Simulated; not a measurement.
# LuC2Li3N, LDA: a self-consistent calculation at fixed positions

Program: an electronic-structure code (development build), plane waves with its own PAW datasets. The cell is a stack of two films. It was generated, and needn't be a real material.

## Input

Lengths are in Å, energies in eV and positions fractional. Keys for the starting density, mixing and convergence are left out.

```yaml
crystal:
  lattice:
    - [3.456033, -0.003381, 0.010786]
    - [-0.003279, 3.354134, -0.001064]
    - [0.028693, -0.00292, 9.147658]
  atoms:
    - { symbol: Lu, position: [0.370393, 0.002233, 0.203886] }
    - { symbol: C, position: [0.87844, 0.410617, 0.334137] }
    - { symbol: C, position: [0.880178, 0.374534, 0.061245] }
    - { symbol: Li, position: [0.14386, 0.576069, 0.719548] }
    - { symbol: Li, position: [0.594132, 0.090171, 0.8559] }
    - { symbol: Li, position: [0.514793, 0.146526, 0.532011] }
    - { symbol: "N", position: [0.622408, 0.674541, 0.697171] }
kpoints:
  mp_grid: { grid: [5, 5, 2], shift: [0.0, 0.5, 0.0] }
magnetization:
  spin_polarized: false
scf:
  occupations: { method: gaussian, width: 0.0999 }
  lower_state_search: "off"
hamiltonian:
  pseudopotentials: { kind: paw }
  xc: lda
basis:
  ecutwfc: 420
```

## Result

- Free energy: -15951.7322 eV per cell, -2278.8189 eV per atom (its zero depends on the PAW datasets)
- Energy extrapolated to zero smearing: -15951.7182 eV per cell
- Valence electrons: 47
- k-points at the start of the run: 26
- Spin: not polarised

Electrons near each atom are the smooth valence density's integral over a sphere (radii in Å: Lu 1.40, C 1.06, Li 1.40, N 1.02). The spheres may overlap, only waves up to 11 Å⁻¹ are summed, and the values aren't ionic charges.

| Atom | Electrons |
|---|---|
| Lu 1 | 22.88 |
| C 2 | 3.25 |
| C 3 | 3.23 |
| Li 4 | 4.04 |
| Li 5 | 2.84 |
| Li 6 | 2.64 |
| N 7 | 4.60 |

Long-wave Fourier components of the smooth valence density, as its integral over the cell times exp(-iG·r), in electrons:

| h k l | d, Å | Re | Im |
|---|---|---|---|
| 0 0 1 | 9.148 | 5.25 | -17.3 |
| 0 0 2 | 4.574 | -20.7 | -13.1 |
| 1 0 0 | 3.456 | -14.0 | -7.31 |
| 0 1 0 | 3.354 | 13.5 | -1.69 |
| 1 0 1 | 3.240 | -13.4 | 3.48 |
| 1 0 -1 | 3.226 | 11.0 | -9.62 |
| 0 1 -1 | 3.150 | 10.2 | 14.9 |
| 0 1 1 | 3.148 | 0.27 | -17.7 |
| 0 0 3 | 3.049 | -9.15 | 7.34 |
| 1 0 2 | 2.766 | 2.37 | 16.4 |
| 1 0 -2 | 2.749 | 16.1 | 3.14 |
| 0 1 -2 | 2.706 | -12.7 | 2.55 |
| 0 1 2 | 2.704 | -8.32 | -11.2 |
| 1 -1 0 | 2.409 | -14.9 | -10.7 |

This state isn't known to be the ground state.
